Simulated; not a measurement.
# Er2Te6, PBE: a self-consistent calculation at fixed positions

Program: an electronic-structure code (development build), plane waves with its own PAW datasets. The cell is strained, with displaced atoms. It was generated, and needn't be a real material.

## Input

Lengths are in Å, energies in eV and positions fractional. Keys for the starting density, mixing and convergence are left out.

```yaml
crystal:
  lattice:
    - [4.261339, -0.000799, -0.01634]
    - [2.13303, -12.732326, -0.038611]
    - [0.016346, -0.010306, -4.313724]
  atoms:
    - { symbol: Er, position: [0.297425, 0.316931, 0.240994] }
    - { symbol: Er, position: [0.692445, 0.65474, 0.715086] }
    - { symbol: Te, position: [0.252134, 0.580799, 0.219539] }
    - { symbol: Te, position: [0.792859, 0.41015, 0.786795] }
    - { symbol: Te, position: [0.001891, 0.140917, 0.261323] }
    - { symbol: Te, position: [0.140724, 0.853933, 0.749513] }
    - { symbol: Te, position: [0.445081, 0.155228, 0.724045] }
    - { symbol: Te, position: [0.525029, 0.858541, 0.265779] }
kpoints:
  mp_grid: { grid: [4, 2, 4], shift: [0.0, 0.5, 0.0] }
magnetization:
  spin_polarized: false
scf:
  occupations: { method: fermi_dirac }
  lower_state_search: "off"
hamiltonian:
  pseudopotentials: { kind: paw }
  xc: pbe
basis:
  ecutwfc: 420
```

## Result

- Free energy: -66056.8379 eV per cell, -8257.1047 eV per atom (its zero depends on the PAW datasets)
- Energy extrapolated to zero smearing: -66056.2670 eV per cell
- Valence electrons: 140
- k-points at the start of the run: 16
- Spin: not polarised

Electrons near each atom are the smooth valence density's integral over a sphere (radii in Å: Er 1.40, Te 1.40). The spheres may overlap, only waves up to 11 Å⁻¹ are summed, and the values aren't ionic charges.

| Atom | Electrons |
|---|---|
| Er 1 | 20.08 |
| Er 2 | 19.95 |
| Te 3 | 14.15 |
| Te 4 | 14.14 |
| Te 5 | 14.16 |
| Te 6 | 14.16 |
| Te 7 | 14.16 |
| Te 8 | 14.15 |

Long-wave Fourier components of the smooth valence density, as its integral over the cell times exp(-iG·r), in electrons:

| h k l | d, Å | Re | Im |
|---|---|---|---|
| 0 1 0 | 12.732 | -9.80 | -3.11 |
| 0 2 0 | 6.366 | -21.2 | -2.42 |
| 0 0 1 | 4.314 | -1.77 | -0.58 |
| 0 3 0 | 4.244 | -9.11 | 11.1 |
| 1 1 0 | 4.203 | -12.7 | -13.6 |
| 1 0 0 | 4.203 | -11.6 | -12.3 |
| 0 1 1 | 4.091 | -22.2 | -6.21 |
| 0 1 -1 | 4.080 | 12.5 | 0.10 |
| 1 2 0 | 3.809 | 18.4 | 6.56 |
| 1 -1 0 | 3.808 | 15.1 | -2.93 |
| 0 2 1 | 3.579 | 11.3 | 7.23 |
| 0 2 -1 | 3.563 | -3.59 | 4.20 |
| 1 3 0 | 3.269 | 16.6 | 0.72 |
| 1 -2 0 | 3.268 | -1.52 | 6.79 |

This state isn't known to be the ground state.
